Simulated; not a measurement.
# Cd4Sb6Zn2, r2SCAN: a self-consistent calculation at fixed positions

Program: an electronic-structure code (development build), plane waves with its own PAW datasets. The cell is a known structure type with other elements put in, at an estimated volume. It was generated, and needn't be a real material.

## Input

Lengths are in Å, energies in eV and positions fractional. Keys for the starting density, mixing and convergence are left out.

```yaml
crystal:
  lattice:
    - [4.237221, 4.767595, 0.0]
    - [4.237221, -4.767595, 0.0]
    - [1.413386, 0.0, -7.777338]
  atoms:
    - { symbol: Cd, position: [0.147, 0.853, 0.0] }
    - { symbol: Cd, position: [0.853, 0.147, 0.5] }
    - { symbol: Cd, position: [0.651, 0.357, 0.92] }
    - { symbol: Cd, position: [0.357, 0.651, 0.42] }
    - { symbol: Sb, position: [0.168, 0.092, 0.685] }
    - { symbol: Sb, position: [0.092, 0.168, 0.185] }
    - { symbol: Sb, position: [0.042, 0.458, 0.995] }
    - { symbol: Sb, position: [0.458, 0.042, 0.495] }
    - { symbol: Sb, position: [0.418, 0.338, 0.21] }
    - { symbol: Sb, position: [0.338, 0.418, 0.71] }
    - { symbol: Zn, position: [0.623, 0.875, 0.93] }
    - { symbol: Zn, position: [0.875, 0.623, 0.43] }
kpoints:
  mp_grid: { grid: [3, 3, 3], shift: [0.0, 0.0, 0.5] }
magnetization:
  spin_polarized: false
scf:
  occupations: { method: fermi_dirac }
  lower_state_search: "off"
hamiltonian:
  pseudopotentials: { kind: paw }
  xc: r2scan
basis:
  ecutwfc: 500
```

## Result

- Free energy: -78706.8293 eV per cell, -6558.9024 eV per atom (its zero depends on the PAW datasets)
- Energy extrapolated to zero smearing: -78706.7604 eV per cell
- Valence electrons: 194
- k-points at the start of the run: 10
- Spin: not polarised

Electrons near each atom are the smooth valence density's integral over a sphere (radii in Å: Cd 1.40, Sb 1.40, Zn 1.40). The spheres may overlap, only waves up to 11 Å⁻¹ are summed, and the values aren't ionic charges.

| Atom | Electrons |
|---|---|
| Cd 1 | 18.92 |
| Cd 2 | 18.92 |
| Cd 3 | 18.92 |
| Cd 4 | 18.92 |
| Sb 5 | 13.84 |
| Sb 6 | 13.84 |
| Sb 7 | 13.57 |
| Sb 8 | 13.57 |
| Sb 9 | 13.59 |
| Sb 10 | 13.59 |
| Zn 11 | 10.89 |
| Zn 12 | 10.89 |

Long-wave Fourier components of the smooth valence density, as its integral over the cell times exp(-iG·r), in electrons:

| h k l | d, Å | Re | Im |
|---|---|---|---|
| 0 1 0 | 6.277 | -0.98 | -26.8 |
| 1 0 0 | 6.277 | -0.98 | -26.8 |
| 0 1 1 | 5.241 | -6.06 | 5.83 |
| 1 0 1 | 5.241 | 6.06 | -5.83 |
| 1 -1 0 | 4.768 | 2.63 | 0.00 |
| 0 1 -1 | 4.592 | -15.8 | -4.07 |
| 1 0 -1 | 4.592 | 15.8 | 4.07 |
| 1 1 0 | 4.169 | 21.8 | -1.82 |
| 1 -1 1 | 4.065 | 5.13 | -27.3 |
| 1 -1 -1 | 4.065 | -5.13 | -27.3 |
| 0 0 2 | 3.889 | 47.8 | 16.5 |
| 0 1 2 | 3.525 | -15.4 | 6.66 |
| 1 0 2 | 3.525 | -15.4 | 6.66 |
| 0 2 0 | 3.138 | 0.70 | 0.12 |

This state isn't known to be the ground state.
